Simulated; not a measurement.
# Cs2GaF6, revPBE: a self-consistent calculation at fixed positions

Program: an electronic-structure code (development build), plane waves with its own PAW datasets. The cell is a known structure type with other elements put in, at an estimated volume. It was generated, and needn't be a real material.

## Input

Lengths are in Å, energies in eV and positions fractional. Keys for the starting density, mixing and convergence are left out.

```yaml
crystal:
  lattice:
    - [0.0, 4.251876, 4.251876]
    - [4.251876, 0.0, 4.251876]
    - [4.251876, 4.251876, 0.0]
  atoms:
    - { symbol: Cs, position: [0.25, 0.25, 0.25] }
    - { symbol: Cs, position: [0.75, 0.75, 0.75] }
    - { symbol: Ga, position: [0.0, 0.0, 0.0] }
    - { symbol: F, position: [0.7934, 0.2066, 0.2066] }
    - { symbol: F, position: [0.2066, 0.7934, 0.2066] }
    - { symbol: F, position: [0.2066, 0.7934, 0.7934] }
    - { symbol: F, position: [0.7934, 0.2066, 0.7934] }
    - { symbol: F, position: [0.2066, 0.2066, 0.7934] }
    - { symbol: F, position: [0.7934, 0.7934, 0.2066] }
kpoints:
  mp_grid: { grid: [4, 4, 4], shift: [0.0, 0.0, 0.0] }
magnetization:
  spin_polarized: false
scf:
  occupations: { method: fermi_dirac, width: 0.0988 }
  lower_state_search: "off"
hamiltonian:
  pseudopotentials: { kind: paw }
  xc: revpbe
basis:
  ecutwfc: 420
```

## Result

- Free energy: -20004.3846 eV per cell, -2222.7094 eV per atom (its zero depends on the PAW datasets)
- Energy extrapolated to zero smearing: -20004.2208 eV per cell
- Valence electrons: 73
- k-points at the start of the run: 8
- Spin: not polarised

Electrons near each atom are the smooth valence density's integral over a sphere (radii in Å: Cs 1.40, Ga 1.40, F 0.96). The spheres may overlap, only waves up to 11 Å⁻¹ are summed, and the values aren't ionic charges.

| Atom | Electrons |
|---|---|
| Cs 1 | 6.76 |
| Cs 2 | 6.76 |
| Ga 3 | 15.49 |
| F 4 | 6.75 |
| F 5 | 6.75 |
| F 6 | 6.75 |
| F 7 | 6.75 |
| F 8 | 6.75 |
| F 9 | 6.75 |

Long-wave Fourier components of the smooth valence density, as its integral over the cell times exp(-iG·r), in electrons:

| h k l | d, Å | Re | Im |
|---|---|---|---|
| 0 0 1 | 4.910 | 21.2 | 0.00 |
| 0 1 0 | 4.910 | 21.2 | 0.00 |
| 1 0 0 | 4.910 | 21.2 | 0.00 |
| 1 1 1 | 4.910 | 21.2 | 0.00 |
| 0 1 1 | 4.252 | 14.6 | 0.00 |
| 1 0 1 | 4.252 | 14.6 | 0.00 |
| 1 1 0 | 4.252 | 14.6 | 0.00 |
| 0 1 -1 | 3.006 | 7.22 | 0.00 |
| 1 0 -1 | 3.006 | 7.22 | 0.00 |
| 1 1 2 | 3.006 | 7.22 | 0.00 |
| 1 -1 0 | 3.006 | 7.22 | 0.00 |
| 1 2 1 | 3.006 | 7.22 | 0.00 |
| 2 1 1 | 3.006 | 7.22 | 0.00 |
| 0 1 2 | 2.564 | 6.33 | 0.00 |

This state isn't known to be the ground state.
